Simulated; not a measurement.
# Ca4As2, r2SCAN with spin-orbit coupling: a self-consistent calculation at fixed positions

Program: an electronic-structure code (development build), plane waves with its own PAW datasets. The cell matches entry 9008351 of the Crystallography Open Database, at 0.996 times its volume per atom.

## Input

Lengths are in Å, energies in eV and positions fractional. Keys for the starting density, mixing and convergence are left out.

```yaml
crystal:
  lattice:
    - [0.0, 4.623993, 0.0]
    - [4.623993, 0.0, 0.0]
    - [2.311996, 2.311996, -7.769906]
  atoms:
    - { symbol: Ca, position: [0.5, 0.0, 0.0] }
    - { symbol: Ca, position: [0.0, 0.5, 0.0] }
    - { symbol: Ca, position: [0.328, 0.328, 0.344] }
    - { symbol: Ca, position: [0.672, 0.672, 0.656] }
    - { symbol: As, position: [0.135, 0.135, 0.73] }
    - { symbol: As, position: [0.865, 0.865, 0.27] }
kpoints:
  mp_grid: { grid: [4, 4, 3], shift: [0.5, 0.5, 0.0] }
magnetization:
  noncollinear: true
  spin_orbit: true
scf:
  occupations: { method: cold, width: 0.2994 }
hamiltonian:
  pseudopotentials: { kind: paw_fr }
  xc: r2scan
basis:
  ecutwfc: 500
```

## Result

- Free energy: -17014.1381 eV per cell, -2835.6897 eV per atom (its zero depends on the PAW datasets)
- Energy extrapolated to zero smearing: -17014.1489 eV per cell
- Valence electrons: 70
- k-points at the start of the run: 16
- Spin: spinor wavefunctions, with every site's spin moment under 0.01 μB

Electrons near each atom are the smooth valence density's integral over a sphere (radii in Å: Ca 1.40, As 1.40). The spheres may overlap, only waves up to 11 Å⁻¹ are summed, and the values aren't ionic charges.

| Atom | Electrons |
|---|---|
| Ca 1 | 8.49 |
| Ca 2 | 8.49 |
| Ca 3 | 8.35 |
| Ca 4 | 8.35 |
| As 5 | 14.11 |
| As 6 | 14.11 |

Long-wave Fourier components of the smooth valence density, as its integral over the cell times exp(-iG·r), in electrons:

| h k l | d, Å | Re | Im |
|---|---|---|---|
| 0 0 1 | 7.770 | 4.46 | 0.00 |
| 0 1 0 | 4.432 | 9.51 | 0.00 |
| 0 1 1 | 4.432 | 9.51 | 0.00 |
| 1 0 0 | 4.432 | 9.51 | 0.00 |
| 1 0 1 | 4.432 | 9.51 | 0.00 |
| 0 0 2 | 3.885 | -14.3 | 0.00 |
| 0 1 2 | 3.450 | -6.19 | 0.00 |
| 0 1 -1 | 3.450 | -6.19 | 0.00 |
| 1 0 2 | 3.450 | -6.19 | 0.00 |
| 1 0 -1 | 3.450 | -6.19 | 0.00 |
| 1 1 1 | 3.270 | 21.6 | 0.00 |
| 1 -1 0 | 3.270 | 21.6 | 0.00 |
| 1 1 0 | 3.014 | -19.9 | 0.00 |
| 1 1 2 | 3.014 | -19.9 | 0.00 |

This state isn't known to be the ground state.
